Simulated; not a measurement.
# In2Te4K2, r2SCAN: a self-consistent calculation at fixed positions

Program: an electronic-structure code (development build), plane waves with its own PAW datasets. The cell is a known structure type with other elements put in, at an estimated volume, with no exact symmetry. It was generated, and needn't be a real material.

## Input

Lengths are in Å, energies in eV and positions fractional. Keys for the starting density, mixing and convergence are left out.

```yaml
crystal:
  lattice:
    - [-4.18776108, 4.21826634, 3.68761515]
    - [4.18547233, -4.18166043, 3.64277436]
    - [4.19274395, 4.1866443, -3.64541229]
  atoms:
    - { symbol: In, position: [0.763591, 0.30581, 0.540236] }
    - { symbol: In, position: [0.240421, 0.730608, 0.499101] }
    - { symbol: Te, position: [0.64672, 0.158802, 0.878632] }
    - { symbol: Te, position: [0.164643, 0.315985, 0.46512] }
    - { symbol: Te, position: [0.340251, 0.843498, 0.165806] }
    - { symbol: Te, position: [0.784589, 0.628412, 0.498354] }
    - { symbol: K, position: [0.251938, 0.280331, 0.029728] }
    - { symbol: K, position: [0.717835, 0.749307, 0.971925] }
kpoints:
  mp_grid: { grid: [3, 3, 3], shift: [0.5, 0.5, 0.5] }
magnetization:
  spin_polarized: false
scf:
  occupations: { method: fermi_dirac }
  lower_state_search: "off"
hamiltonian:
  pseudopotentials: { kind: paw }
  xc: r2scan
basis:
  ecutwfc: 500
```

## Result

- Free energy: -42292.7779 eV per cell, -5286.5972 eV per atom (its zero depends on the PAW datasets)
- Energy extrapolated to zero smearing: -42292.7778 eV per cell
- Valence electrons: 108
- k-points at the start of the run: 14
- Spin: not polarised

Electrons near each atom are the smooth valence density's integral over a sphere (radii in Å: In 1.40, Te 1.40, K 1.40). The spheres may overlap, only waves up to 11 Å⁻¹ are summed, and the values aren't ionic charges.

| Atom | Electrons |
|---|---|
| In 1 | 11.65 |
| In 2 | 11.48 |
| Te 3 | 14.15 |
| Te 4 | 14.23 |
| Te 5 | 14.17 |
| Te 6 | 14.41 |
| K 7 | 7.86 |
| K 8 | 7.85 |

Long-wave Fourier components of the smooth valence density, as the integral over the cell of the density times exp(-iG·r), in electrons:

| h k l | d, Å | Re | Im |
|---|---|---|---|
| 0 0 1 | 5.937 | -17.2 | -2.91 |
| 1 -1 0 | 5.930 | -18.8 | -0.95 |
| 1 0 0 | 5.552 | -5.62 | 0.75 |
| 1 0 -1 | 5.519 | 2.74 | 1.33 |
| 0 1 0 | 5.515 | -6.31 | -2.01 |
| 0 1 -1 | 5.497 | 12.2 | -0.17 |
| 1 -1 1 | 4.202 | 5.67 | 2.07 |
| 1 -1 -1 | 4.189 | -0.46 | 5.56 |
| 1 1 -1 | 3.665 | 12.5 | 8.24 |
| 1 0 1 | 3.356 | -36.2 | -0.42 |
| 2 -1 0 | 3.354 | 32.3 | 3.78 |
| 0 1 1 | 3.345 | 32.2 | -1.35 |
| 2 -1 -1 | 3.344 | -27.6 | -2.36 |
| 1 0 -2 | 3.334 | 21.5 | 5.39 |

This state isn't known to be the ground state.
